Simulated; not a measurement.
# Rh3Be, PBEsol: a self-consistent calculation at fixed positions

Program: an electronic-structure code (development build), plane waves with its own PAW datasets. The cell is a known structure type with other elements put in, then strained and with its atoms displaced. It was generated, and needn't be a real material.

## Input

Lengths are in Å, energies in eV and positions fractional. Keys for the starting density, mixing and convergence are left out.

```yaml
crystal:
  lattice:
    - [3.695205, 0.057849, -0.0179]
    - [0.057849, 3.715597, 0.00278]
    - [-0.0179, 0.00278, 3.723274]
  atoms:
    - { symbol: Rh, position: [0.960324, 0.451808, 0.510715] }
    - { symbol: Rh, position: [0.4635, 0.901533, 0.481371] }
    - { symbol: Rh, position: [0.515894, 0.486457, 0.020303] }
    - { symbol: Be, position: [0.977357, 0.99585, 0.013653] }
kpoints:
  mp_grid: { grid: [5, 5, 5], shift: [0.0, 0.5, 0.0] }
magnetization:
  spin_polarized: false
scf:
  occupations: { method: fermi_dirac }
  lower_state_search: "off"
hamiltonian:
  pseudopotentials: { kind: paw }
  xc: pbesol
basis:
  ecutwfc: 420
```

## Result

- Free energy: -19106.1854 eV per cell, -4776.5463 eV per atom (its zero depends on the PAW datasets)
- Energy extrapolated to zero smearing: -19106.1151 eV per cell
- Valence electrons: 53
- k-points at the start of the run: 63
- Spin: not polarised

Electrons near each atom are the smooth valence density's integral over a sphere (radii in Å: Rh 1.40, Be 1.31). The spheres may overlap, only waves up to 11 Å⁻¹ are summed, and the values aren't ionic charges.

| Atom | Electrons |
|---|---|
| Rh 1 | 16.58 |
| Rh 2 | 16.63 |
| Rh 3 | 16.64 |
| Be 4 | 1.95 |

Long-wave Fourier components of the smooth valence density, as its integral over the cell times exp(-iG·r), in electrons:

| h k l | d, Å | Re | Im |
|---|---|---|---|
| 0 0 1 | 3.723 | -11.5 | -2.28 |
| 0 1 0 | 3.714 | -13.2 | 2.45 |
| 1 0 0 | 3.694 | -11.5 | 1.61 |
| 1 1 0 | 2.661 | -4.53 | -12.3 |
| 1 0 -1 | 2.635 | -8.72 | -2.07 |
| 0 1 1 | 2.632 | -6.91 | -3.79 |
| 0 1 -1 | 2.627 | -8.35 | -3.10 |
| 1 0 1 | 2.610 | -9.21 | 3.63 |
| 1 -1 0 | 2.579 | -8.40 | 2.37 |
| 1 1 -1 | 2.171 | 19.2 | 10.2 |
| 1 1 1 | 2.159 | 18.2 | 8.49 |
| 1 -1 -1 | 2.128 | 20.9 | -3.82 |
| 1 -1 1 | 2.112 | 20.9 | -4.99 |
| 0 0 2 | 1.862 | 17.3 | -0.93 |

This state isn't known to be the ground state.
